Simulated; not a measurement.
# B2Mg, PBE: a self-consistent calculation at fixed positions

Program: an electronic-structure code (development build), plane waves with its own PAW datasets. The cell is a crystal's, with a point defect. It was generated, and needn't be a real material.

## Input

Lengths are in Å, energies in eV and positions fractional. Keys for the starting density, mixing and convergence are left out.

```yaml
crystal:
  lattice:
    - [1.546933, 2.672914, 0.006274]
    - [-1.546978, 2.67294, 0.009023]
    - [-0.003134, 0.01007, 3.518096]
  atoms:
    - { symbol: B, position: [0.916792, 0.008305, 0.996954] }
    - { symbol: Mg, position: [0.348138, 0.316195, 0.49715] }
    - { symbol: B, position: [0.683204, 0.681238, 0.507737] }
kpoints:
  mp_grid: { grid: [7, 7, 5], shift: [0.0, 0.5, 0.0] }
magnetization:
  spin_polarized: false
scf:
  occupations: { method: fermi_dirac }
  lower_state_search: "off"
hamiltonian:
  pseudopotentials: { kind: paw }
  xc: pbe
basis:
  ecutwfc: 420
```

## Result

- Free energy: -2226.4328 eV per cell, -742.1443 eV per atom (its zero depends on the PAW datasets)
- Energy extrapolated to zero smearing: -2226.4107 eV per cell
- Valence electrons: 16
- k-points at the start of the run: 123
- Spin: not polarised

Electrons near each atom are the smooth valence density's integral over a sphere (radii in Å: B 1.15, Mg 1.40). The spheres may overlap, only waves up to 11 Å⁻¹ are summed, and the values aren't ionic charges.

| Atom | Electrons |
|---|---|
| B 1 | 2.34 |
| Mg 2 | 10.67 |
| B 3 | 3.06 |

Long-wave Fourier components of the smooth valence density, as its integral over the cell times exp(-iG·r), in electrons:

| h k l | d, Å | Re | Im |
|---|---|---|---|
| 0 0 1 | 3.518 | -7.83 | -0.02 |
| 0 1 0 | 2.678 | -2.16 | -5.14 |
| 1 0 0 | 2.678 | -3.50 | -3.85 |
| 1 1 0 | 2.673 | -3.29 | 5.37 |
| 0 1 1 | 2.135 | 3.05 | 4.88 |
| 1 1 1 | 2.134 | 4.01 | -4.36 |
| 1 0 1 | 2.132 | 4.01 | 4.62 |
| 1 0 -1 | 2.129 | 4.24 | 4.50 |
| 0 1 -1 | 2.126 | 3.27 | 4.79 |
| 1 1 -1 | 2.123 | 3.78 | -4.44 |
| 0 0 2 | 1.759 | 5.64 | 0.17 |
| 1 -1 0 | 1.547 | 4.70 | -0.86 |
| 1 2 0 | 1.544 | 4.73 | 0.59 |
| 2 1 0 | 1.544 | 4.71 | -0.30 |

This state isn't known to be the ground state.
